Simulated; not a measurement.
# Cu4C8S16, a composed functional: a self-consistent calculation at fixed positions

Program: an electronic-structure code (development build), plane waves with its own PAW datasets. The cell is a slab in vacuum. It was generated, and needn't be a real material.

## Input

Lengths are in Å, energies in eV and positions fractional. Keys for the starting density, mixing and convergence are left out.

```yaml
crystal:
  lattice:
    - [6.541906, 0.0, 0.0]
    - [3.269412, -5.665729, 0.0]
    - [0.0, 0.0, 26.53171277]
  atoms:
    - { symbol: Cu, position: [0.088586, 0.082253, 0.35020677] }
    - { symbol: Cu, position: [0.425614, 0.424492, 0.55201037] }
    - { symbol: Cu, position: [0.417754, 0.420519, 0.40157579] }
    - { symbol: Cu, position: [0.751601, 0.752887, 0.60129088] }
    - { symbol: C, position: [0.921151, 0.915255, 0.47804808] }
    - { symbol: C, position: [0.252632, 0.256765, 0.67946893] }
    - { symbol: C, position: [0.757487, 0.759774, 0.375915] }
    - { symbol: C, position: [0.087616, 0.089468, 0.57907799] }
    - { symbol: C, position: [0.42527, 0.919638, 0.47502563] }
    - { symbol: C, position: [0.744035, 0.259827, 0.67758682] }
    - { symbol: C, position: [0.912559, 0.425427, 0.47678042] }
    - { symbol: C, position: [0.257291, 0.751736, 0.67962867] }
    - { symbol: S, position: [0.591582, 0.605102, 0.42839194] }
    - { symbol: S, position: [0.928145, 0.932528, 0.62985391] }
    - { symbol: S, position: [0.097193, 0.082026, 0.43013013] }
    - { symbol: S, position: [0.41907, 0.419617, 0.63308672] }
    - { symbol: S, position: [0.059544, 0.596419, 0.42818791] }
    - { symbol: S, position: [0.393069, 0.936024, 0.6291066] }
    - { symbol: S, position: [0.903814, 0.448616, 0.324149] }
    - { symbol: S, position: [0.243956, 0.778241, 0.5233548] }
    - { symbol: S, position: [0.419782, 0.418838, 0.32037133] }
    - { symbol: S, position: [0.754274, 0.756845, 0.52299103] }
    - { symbol: S, position: [0.92088, 0.909036, 0.32334475] }
    - { symbol: S, position: [0.23772, 0.239739, 0.52491506] }
    - { symbol: S, position: [0.595358, 0.066401, 0.4269424] }
    - { symbol: S, position: [0.937675, 0.398068, 0.63119907] }
    - { symbol: S, position: [0.448458, 0.906676, 0.32494533] }
    - { symbol: S, position: [0.768712, 0.253067, 0.52627287] }
kpoints:
  mp_grid: { grid: [3, 3, 1], shift: [0.0, 0.0, 0.0] }
magnetization:
  spin_polarized: false
scf:
  occupations: { method: fermi_dirac, width: 0.026 }
  lower_state_search: "off"
hamiltonian:
  pseudopotentials: { kind: paw }
  xc:
    exchange: { pbe: { weight: 1.0, kappa: 0.861, mu: 0.1324 } }
    correlation: pbesol
efield:
  axis: 3
  dipole_correction: true
basis:
  ecutwfc: 420
```

## Result

- Free energy: -42504.3685 eV per cell, -1518.0132 eV per atom (its zero depends on the PAW datasets)
- Energy extrapolated to zero smearing: -42504.3449 eV per cell
- Valence electrons: 204
- k-points at the start of the run: 5
- Spin: not polarised

Electrons near each atom are the smooth valence density's integral over a sphere (radii in Å: Cu 1.40, C 1.06, S 1.32). The spheres may overlap, only waves up to 11 Å⁻¹ are summed, and the values aren't ionic charges.

| Atom | Electrons |
|---|---|
| Cu 1 | 19.37 |
| Cu 2 | 19.34 |
| Cu 3 | 19.31 |
| Cu 4 | 19.37 |
| C 5 | 3.28 |
| C 6 | 3.11 |
| C 7 | 3.29 |
| C 8 | 3.30 |
| C 9 | 3.33 |
| C 10 | 3.11 |
| C 11 | 3.29 |
| C 12 | 3.07 |
| S 13 | 5.31 |
| S 14 | 5.25 |
| S 15 | 5.31 |
| S 16 | 5.25 |
| S 17 | 5.30 |
| S 18 | 5.27 |
| S 19 | 5.05 |
| S 20 | 5.31 |
| S 21 | 4.98 |
| S 22 | 5.39 |
| S 23 | 5.17 |
| S 24 | 5.26 |
| S 25 | 5.32 |
| S 26 | 5.27 |
| S 27 | 5.09 |
| S 28 | 5.37 |

Long-wave Fourier components of the smooth valence density, as its integral over the cell times exp(-iG·r), in electrons:

| h k l | d, Å | Re | Im |
|---|---|---|---|
| 0 0 1 | 26.532 | -154 | -11.5 |
| 0 0 2 | 13.266 | 47.1 | 7.64 |
| 0 0 3 | 8.844 | 35.3 | 9.03 |
| 0 0 4 | 6.633 | -49.9 | -22.2 |
| 1 0 0 | 5.666 | -8.48 | -7.58 |
| 0 1 0 | 5.666 | -7.76 | -6.18 |
| 1 1 0 | 5.665 | 8.29 | 6.37 |
| 1 0 1 | 5.541 | -0.45 | -1.91 |
| 1 0 -1 | 5.541 | 22.5 | 10.5 |
| 0 1 1 | 5.541 | 0.13 | -3.28 |
| 0 1 -1 | 5.541 | 20.6 | 9.95 |
| 1 1 1 | 5.540 | -11.5 | -19.6 |
| 1 1 -1 | 5.540 | 0.95 | 1.46 |
| 0 0 5 | 5.306 | 20.6 | 20.5 |

This state isn't known to be the ground state.
